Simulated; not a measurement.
# ErAs2, PBE: a self-consistent calculation at fixed positions

Program: an electronic-structure code (development build), plane waves with its own PAW datasets. The cell is a known structure type with other elements put in, then strained and with its atoms displaced. It was generated, and needn't be a real material.

## Input

Lengths are in Å, energies in eV and positions fractional. Keys for the starting density, mixing and convergence are left out.

```yaml
crystal:
  lattice:
    - [2.264913, 3.807753, -0.139762]
    - [-2.368964, 3.867827, -0.06793]
    - [-0.050524, -0.084341, 3.253078]
  atoms:
    - { symbol: Er, position: [0.021224, 0.9976, 0.005946] }
    - { symbol: As, position: [0.343258, 0.322068, 0.53065] }
    - { symbol: As, position: [0.680594, 0.659284, 0.562208] }
kpoints:
  mp_grid: { grid: [5, 5, 6], shift: [0.5, 0.5, 0.5] }
magnetization:
  spin_polarized: false
scf:
  occupations: { method: fermi_dirac, width: 0.0548 }
  lower_state_search: "off"
hamiltonian:
  pseudopotentials: { kind: paw }
  xc: pbe
basis:
  ecutwfc: 420
```

## Result

- Free energy: -21799.6804 eV per cell, -7266.5601 eV per atom (its zero depends on the PAW datasets)
- Energy extrapolated to zero smearing: -21799.5817 eV per cell
- Valence electrons: 52
- k-points at the start of the run: 75
- Spin: not polarised

Electrons near each atom are the smooth valence density's integral over a sphere (radii in Å: Er 1.40, As 1.40). The spheres may overlap, only waves up to 11 Å⁻¹ are summed, and the values aren't ionic charges.

| Atom | Electrons |
|---|---|
| Er 1 | 20.15 |
| As 2 | 14.15 |
| As 3 | 14.15 |

Long-wave Fourier components of the smooth valence density, as its integral over the cell times exp(-iG·r), in electrons:

| h k l | d, Å | Re | Im |
|---|---|---|---|
| 0 1 0 | 4.013 | 5.53 | -0.42 |
| 1 0 0 | 3.916 | 5.34 | -1.39 |
| 1 1 0 | 3.833 | 4.53 | -1.78 |
| 0 0 1 | 3.248 | -4.82 | 5.48 |
| 1 0 -1 | 2.570 | 23.0 | 0.95 |
| 1 1 -1 | 2.546 | 20.3 | 1.05 |
| 0 1 -1 | 2.525 | 22.3 | 4.13 |
| 0 1 1 | 2.525 | 19.7 | -1.91 |
| 1 0 1 | 2.436 | 18.6 | -4.55 |
| 1 1 1 | 2.415 | 22.0 | -5.00 |
| 1 -1 0 | 2.315 | 28.1 | -3.96 |
| 1 2 0 | 2.264 | 27.7 | -0.52 |
| 2 1 0 | 2.211 | 26.7 | -4.28 |
| 0 2 0 | 2.007 | 2.83 | -0.56 |

This state isn't known to be the ground state.
